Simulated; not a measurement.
# Tl2HgSnP4, a composed functional: a self-consistent calculation at fixed positions

Program: an electronic-structure code (development build), plane waves with its own PAW datasets. The cell is a known structure type with other elements put in, then strained and with its atoms displaced. It was generated, and needn't be a real material.

## Input

Lengths are in Å, energies in eV and positions fractional. Keys for the starting density, mixing and convergence are left out.

```yaml
crystal:
  lattice:
    - [-3.92451, 3.869241, 3.310394]
    - [3.904645, -3.928421, 3.35652]
    - [3.906621, 3.910532, -3.379827]
  atoms:
    - { symbol: Tl, position: [0.555947, 0.099836, 0.547893] }
    - { symbol: Tl, position: [0.070342, 0.514621, 0.504325] }
    - { symbol: Hg, position: [0.535389, 0.517601, 0.013844] }
    - { symbol: Sn, position: [0.096903, 0.018598, 0.000673] }
    - { symbol: P, position: [0.435816, 0.47746, 0.368077] }
    - { symbol: P, position: [0.568146, 0.897224, 0.991003] }
    - { symbol: P, position: [0.058307, 0.071122, 0.619836] }
    - { symbol: P, position: [0.912672, 0.601936, 0.969539] }
kpoints:
  mp_grid: { grid: [4, 4, 4], shift: [0.0, 0.5, 0.5] }
magnetization:
  spin_polarized: false
scf:
  occupations: { method: fermi_dirac, width: 0.0202 }
  lower_state_search: "off"
hamiltonian:
  pseudopotentials: { kind: paw }
  xc:
    exchange: { pbe: { weight: 1.0, kappa: 0.905, mu: 0.1023 } }
    correlation: { pbe: { weight: 1.0, beta: 0.077 } }
total_charge: -2
basis:
  ecutwfc: 420
```

## Result

- Free energy: -44907.6964 eV per cell, -5613.4620 eV per atom (its zero depends on the PAW datasets)
- Energy extrapolated to zero smearing: -44907.6929 eV per cell
- Valence electrons: 82
- k-points at the start of the run: 32
- Spin: not polarised

Electrons near each atom are the smooth valence density's integral over a sphere (radii in Å: Tl 1.40, Hg 1.40, Sn 1.40, P 1.39). The spheres may overlap, only waves up to 11 Å⁻¹ are summed, and the values aren't ionic charges.

| Atom | Electrons |
|---|---|
| Tl 1 | 11.26 |
| Tl 2 | 11.27 |
| Hg 3 | 18.90 |
| Sn 4 | 12.47 |
| P 5 | 4.38 |
| P 6 | 4.32 |
| P 7 | 4.31 |
| P 8 | 4.70 |

Long-wave Fourier components of the smooth valence density, as its integral over the cell times exp(-iG·r), in electrons:

| h k l | d, Å | Re | Im |
|---|---|---|---|
| 1 -1 0 | 5.525 | 11.4 | -5.51 |
| 0 0 1 | 5.499 | 10.2 | 2.57 |
| 0 1 -1 | 5.107 | -5.15 | 2.99 |
| 1 0 -1 | 5.086 | -6.37 | -0.46 |
| 0 1 0 | 5.056 | -7.69 | -2.24 |
| 1 0 0 | 5.018 | -7.56 | -2.87 |
| 1 -1 -1 | 3.905 | 32.2 | -3.33 |
| 1 -1 1 | 3.889 | 34.5 | -11.9 |
| 1 1 -1 | 3.333 | 23.8 | -16.6 |
| 1 -2 1 | 3.108 | -7.39 | 9.64 |
| 0 1 -2 | 3.105 | -3.04 | 4.44 |
| 1 0 -2 | 3.105 | -5.71 | -3.75 |
| 1 -2 0 | 3.100 | -3.07 | -5.97 |
| 2 -1 -1 | 3.093 | -10.2 | -15.6 |

This state isn't known to be the ground state.
